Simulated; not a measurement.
# Cd6Lu2, r2SCAN: a self-consistent calculation at fixed positions

Program: an electronic-structure code (development build), plane waves with its own PAW datasets. The cell is a known structure type with other elements put in, at an estimated volume, with no exact symmetry. It was generated, and needn't be a real material.

## Input

Lengths are in Å, energies in eV and positions fractional. Keys for the starting density, mixing and convergence are left out.

```yaml
crystal:
  lattice:
    - [3.59684367, 5.32957728, -0.01811476]
    - [3.59723725, -5.32984399, -0.01778411]
    - [0.02398852, 0.00014984, -4.83410054]
  atoms:
    - { symbol: Cd, position: [0.298547, 0.098587, 0.785869] }
    - { symbol: Cd, position: [0.730768, 0.884733, 0.253869] }
    - { symbol: Cd, position: [0.128115, 0.329672, 0.267221] }
    - { symbol: Cd, position: [0.879833, 0.733389, 0.751372] }
    - { symbol: Lu, position: [0.364936, 0.642023, 0.730725] }
    - { symbol: Lu, position: [0.648497, 0.379317, 0.275739] }
    - { symbol: Cd, position: [0.833284, 0.190954, 0.768024] }
    - { symbol: Cd, position: [0.177943, 0.830316, 0.244692] }
kpoints:
  mp_grid: { grid: [3, 3, 4], shift: [0.5, 0.5, 0.0] }
magnetization:
  spin_polarized: false
scf:
  occupations: { method: cold, width: 0.2709 }
  lower_state_search: "off"
hamiltonian:
  pseudopotentials: { kind: paw }
  xc: r2scan
basis:
  ecutwfc: 500
```

## Result

- Free energy: -79098.1026 eV per cell, -9887.2628 eV per atom (its zero depends on the PAW datasets)
- Energy extrapolated to zero smearing: -79098.0940 eV per cell
- Valence electrons: 170
- k-points at the start of the run: 19
- Spin: not polarised

Electrons near each atom are the smooth valence density's integral over a sphere (radii in Å: Cd 1.40, Lu 1.40). The spheres may overlap, only waves up to 11 Å⁻¹ are summed, and the values aren't ionic charges.

| Atom | Electrons |
|---|---|
| Cd 1 | 18.83 |
| Cd 2 | 18.83 |
| Cd 3 | 18.83 |
| Cd 4 | 18.86 |
| Lu 5 | 22.74 |
| Lu 6 | 22.72 |
| Cd 7 | 18.79 |
| Cd 8 | 18.83 |

Long-wave Fourier components of the smooth valence density, as its integral over the cell times exp(-iG·r), in electrons:

| h k l | d, Å | Re | Im |
|---|---|---|---|
| 0 1 0 | 5.963 | 2.47 | 4.56 |
| 1 0 0 | 5.963 | 6.64 | 0.64 |
| 1 -1 0 | 5.330 | 3.83 | -0.27 |
| 0 0 1 | 4.834 | -1.80 | -0.30 |
| 1 0 1 | 3.770 | 12.9 | -4.50 |
| 0 1 1 | 3.770 | -2.09 | 4.81 |
| 0 1 -1 | 3.740 | 17.8 | -7.81 |
| 1 0 -1 | 3.740 | -8.01 | 0.40 |
| 1 1 0 | 3.597 | 18.0 | -0.39 |
| 1 -1 1 | 3.581 | -8.32 | -4.47 |
| 1 -1 -1 | 3.580 | 7.95 | -2.46 |
| 1 -2 0 | 3.186 | 0.80 | -15.0 |
| 2 -1 0 | 3.186 | 2.59 | 9.88 |
| 0 2 0 | 2.982 | -34.1 | 11.8 |

This state isn't known to be the ground state.
